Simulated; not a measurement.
# ZrC, LDA: a self-consistent calculation at fixed positions

Program: an electronic-structure code (development build), plane waves with its own PAW datasets. The cell is a known structure type with other elements put in, then strained and with its atoms displaced. It was generated, and needn't be a real material.

## Input

Lengths are in Å, energies in eV and positions fractional. Keys for the starting density, mixing and convergence are left out.

```yaml
crystal:
  lattice:
    - [-0.00187, 2.28606, 2.31151]
    - [2.273871, 0.020748, 2.288892]
    - [2.31335, 2.30292, -0.018731]
  atoms:
    - { symbol: Zr, position: [0.000724, 0.998719, 0.009191] }
    - { symbol: C, position: [0.499516, 0.506431, 0.521299] }
kpoints:
  mp_grid: { grid: [7, 7, 7], shift: [0.0, 0.5, 0.5] }
magnetization:
  spin_polarized: false
scf:
  occupations: { method: fermi_dirac }
  lower_state_search: "off"
hamiltonian:
  pseudopotentials: { kind: paw }
  xc: lda
basis:
  ecutwfc: 420
```

## Result

- Free energy: -4322.2881 eV per cell, -2161.1440 eV per atom (its zero depends on the PAW datasets)
- Energy extrapolated to zero smearing: -4322.2850 eV per cell
- Valence electrons: 16
- k-points at the start of the run: 172
- Spin: not polarised

Electrons near each atom are the smooth valence density's integral over a sphere (radii in Å: Zr 1.40, C 1.06). The spheres may overlap, only waves up to 11 Å⁻¹ are summed, and the values aren't ionic charges.

| Atom | Electrons |
|---|---|
| Zr 1 | 10.49 |
| C 2 | 3.91 |

Long-wave Fourier components of the smooth valence density, as its integral over the cell times exp(-iG·r), in electrons:

| h k l | d, Å | Re | Im |
|---|---|---|---|
| 0 0 1 | 2.680 | 3.05 | -0.01 |
| 1 0 0 | 2.654 | 3.00 | -0.03 |
| 1 1 1 | 2.651 | 3.02 | 0.09 |
| 0 1 0 | 2.619 | 2.95 | 0.13 |
| 1 1 0 | 2.309 | 5.81 | -0.05 |
| 0 1 1 | 2.294 | 5.70 | -0.50 |
| 1 0 1 | 2.284 | 5.66 | -0.47 |
| 1 0 -1 | 1.642 | 2.56 | 0.19 |
| 1 1 2 | 1.632 | 2.47 | -0.40 |
| 2 1 1 | 1.625 | 2.47 | -0.22 |
| 0 1 -1 | 1.622 | 2.46 | 0.18 |
| 1 2 1 | 1.613 | 2.41 | -0.21 |
| 1 -1 0 | 1.605 | 2.38 | 0.00 |
| 1 1 -1 | 1.399 | 0.78 | 0.04 |

This state isn't known to be the ground state.
